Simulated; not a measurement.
# Mg4Li4N4, a composed functional: a self-consistent calculation at fixed positions

Program: an electronic-structure code (development build), plane waves with its own PAW datasets. The cell is strained, with displaced atoms. It was generated, and needn't be a real material.

## Input

Lengths are in Å, energies in eV and positions fractional. Keys for the starting density, mixing and convergence are left out.

```yaml
crystal:
  lattice:
    - [7.237413, 0.120686, 0.093478]
    - [0.059123, 3.514583, -0.022567]
    - [0.065477, -0.032267, 5.090223]
  atoms:
    - { symbol: Mg, position: [0.137575, 0.238297, 0.01929] }
    - { symbol: Mg, position: [0.361395, 0.753314, 0.521394] }
    - { symbol: Mg, position: [0.635368, 0.226613, 0.496746] }
    - { symbol: Mg, position: [0.869514, 0.781855, 0.977858] }
    - { symbol: Li, position: [0.091523, 0.223438, 0.54221] }
    - { symbol: Li, position: [0.393324, 0.745015, 0.010688] }
    - { symbol: Li, position: [0.589307, 0.26108, 0.956598] }
    - { symbol: Li, position: [0.90153, 0.740273, 0.454899] }
    - { symbol: "N", position: [0.372517, 0.201094, 0.294386] }
    - { symbol: "N", position: [0.113659, 0.753021, 0.76778] }
    - { symbol: "N", position: [0.877529, 0.261372, 0.222756] }
    - { symbol: "N", position: [0.618781, 0.721499, 0.766299] }
kpoints:
  mp_grid: { grid: [3, 5, 4], shift: [0.5, 0.5, 0.5] }
magnetization:
  spin_polarized: false
scf:
  occupations: { method: fermi_dirac }
  lower_state_search: "off"
hamiltonian:
  pseudopotentials: { kind: paw }
  xc:
    exchange: { pbe: { weight: 1.0, kappa: 1.038, mu: 0.1028 } }
    correlation: lda
basis:
  ecutwfc: 420
```

## Result

- Free energy: -10035.8688 eV per cell, -836.3224 eV per atom (its zero depends on the PAW datasets)
- Energy extrapolated to zero smearing: -10035.8688 eV per cell
- Valence electrons: 72
- k-points at the start of the run: 30
- Spin: not polarised

Electrons near each atom are the smooth valence density's integral over a sphere (radii in Å: Mg 1.40, Li 1.40, N 1.02). The spheres may overlap, only waves up to 11 Å⁻¹ are summed, and the values aren't ionic charges.

| Atom | Electrons |
|---|---|
| Mg 1 | 9.47 |
| Mg 2 | 9.60 |
| Mg 3 | 9.36 |
| Mg 4 | 9.63 |
| Li 5 | 3.32 |
| Li 6 | 3.30 |
| Li 7 | 3.47 |
| Li 8 | 3.26 |
| N 9 | 4.84 |
| N 10 | 4.88 |
| N 11 | 4.85 |
| N 12 | 4.85 |

Long-wave Fourier components of the smooth valence density, as the integral over the cell of the density times exp(-iG·r), in electrons:

| h k l | d, Å | Re | Im |
|---|---|---|---|
| 1 0 0 | 7.232 | 0.53 | -0.52 |
| 0 0 1 | 5.089 | 0.53 | 1.73 |
| 1 0 1 | 4.214 | 15.0 | -0.04 |
| 1 0 -1 | 4.112 | 15.9 | 1.85 |
| 2 0 0 | 3.616 | -0.17 | 0.28 |
| 0 1 0 | 3.513 | 3.65 | 0.13 |
| 1 1 0 | 3.203 | 0.74 | -0.27 |
| 1 -1 0 | 3.119 | 0.12 | -0.69 |
| 2 0 1 | 2.985 | 13.3 | 0.07 |
| 2 0 -1 | 2.912 | -11.9 | -1.74 |
| 0 1 -1 | 2.909 | 14.8 | 2.13 |
| 0 1 1 | 2.873 | -14.7 | -0.13 |
| 1 1 -1 | 2.711 | -12.0 | -2.70 |
| 1 1 1 | 2.710 | -14.0 | 1.60 |

This state isn't known to be the ground state.
